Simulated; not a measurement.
# Nd2Sb4Cu2, PBE +U: a self-consistent calculation at fixed positions

Program: an electronic-structure code (development build), plane waves with its own PAW datasets. The cell matches entry 1526714 of the Crystallography Open Database, at 0.965 times its volume per atom.

## Input

Lengths are in Å, energies in eV and positions fractional. Keys for the starting density, mixing and convergence are left out.

```yaml
crystal:
  lattice:
    - [4.23927654, 0.0, 0.0]
    - [0.0, 4.23927654, 0.0]
    - [0.0, 0.0, 9.94942738]
  atoms:
    - { symbol: Nd, position: [0.25, 0.25, 0.2518] }
    - { symbol: Nd, position: [0.75, 0.75, 0.7482] }
    - { symbol: Sb, position: [0.25, 0.25, 0.6561] }
    - { symbol: Sb, position: [0.75, 0.75, 0.3439] }
    - { symbol: Sb, position: [0.75, 0.25, 0.5] }
    - { symbol: Sb, position: [0.25, 0.75, 0.5] }
    - { symbol: Cu, position: [0.75, 0.25, 0.0] }
    - { symbol: Cu, position: [0.25, 0.75, 0.0] }
kpoints:
  mp_grid: { grid: [4, 4, 2], shift: [0.0, 0.0, 0.5] }
magnetization:
  spin_polarized: true
scf:
  occupations: { method: fermi_dirac }
hamiltonian:
  pseudopotentials: { kind: paw }
  xc: pbe
  hubbard:
    projectors: all-electron-ortho-atomic
    sites:
      - { species: Cu, l: d, u_eff: 2.49 }
      - { species: Nd, l: f, u_eff: 5.73 }
basis:
  ecutwfc: 420
```

## Result

- Free energy: -53840.3616 eV per cell, -6730.0452 eV per atom (its zero depends on the PAW datasets)
- Energy extrapolated to zero smearing: -53840.2588 eV per cell
- Valence electrons: 126
- k-points at the start of the run: 16 (the crystal's symmetry wasn't imposed)
- Spin: collinear
- Total spin moment of the cell: about 6.7 μB

Electrons near each atom are the smooth valence density's integral over a sphere (radii in Å: Nd 1.40, Sb 1.40, Cu 1.40). The spheres may overlap, only waves up to 11 Å⁻¹ are summed, and the values aren't ionic charges. The spin moments are the program's own, from other spheres that don't overlap.

| Atom | Electrons | Spin moment, μB |
|---|---|---|
| Nd 1 | 11.62 | 3.11 |
| Nd 2 | 11.62 | 3.11 |
| Sb 3 | 13.60 | 0.01 |
| Sb 4 | 13.60 | 0.01 |
| Sb 5 | 13.72 | 0.01 |
| Sb 6 | 13.72 | 0.01 |
| Cu 7 | 18.16 | 0.01 |
| Cu 8 | 18.16 | 0.01 |

Long-wave Fourier components of the smooth valence density, as its integral over the cell times exp(-iG·r), in electrons:

| h k l | d, Å | Re | Im |
|---|---|---|---|
| 0 0 1 | 9.949 | -7.26 | 0.00 |
| 0 0 2 | 4.975 | 28.7 | 0.00 |
| 0 1 1 | 3.900 | 0.67 | 0.00 |
| 0 1 -1 | 3.900 | -0.67 | 0.00 |
| 1 0 1 | 3.900 | 0.67 | 0.00 |
| 1 0 -1 | 3.900 | -0.67 | 0.00 |
| 0 0 3 | 3.317 | 30.8 | 0.00 |
| 0 1 2 | 3.227 | -16.9 | 0.00 |
| 0 1 -2 | 3.227 | 16.9 | 0.00 |
| 1 0 2 | 3.227 | -16.8 | 0.00 |
| 1 0 -2 | 3.227 | 16.9 | 0.00 |
| 1 1 0 | 2.998 | 16.2 | 0.00 |
| 1 -1 0 | 2.998 | -16.2 | 0.00 |
| 1 1 1 | 2.870 | 21.1 | 0.00 |

This state isn't known to be the ground state. An open f shell has many self-consistent states, and a run often ends in a higher one.
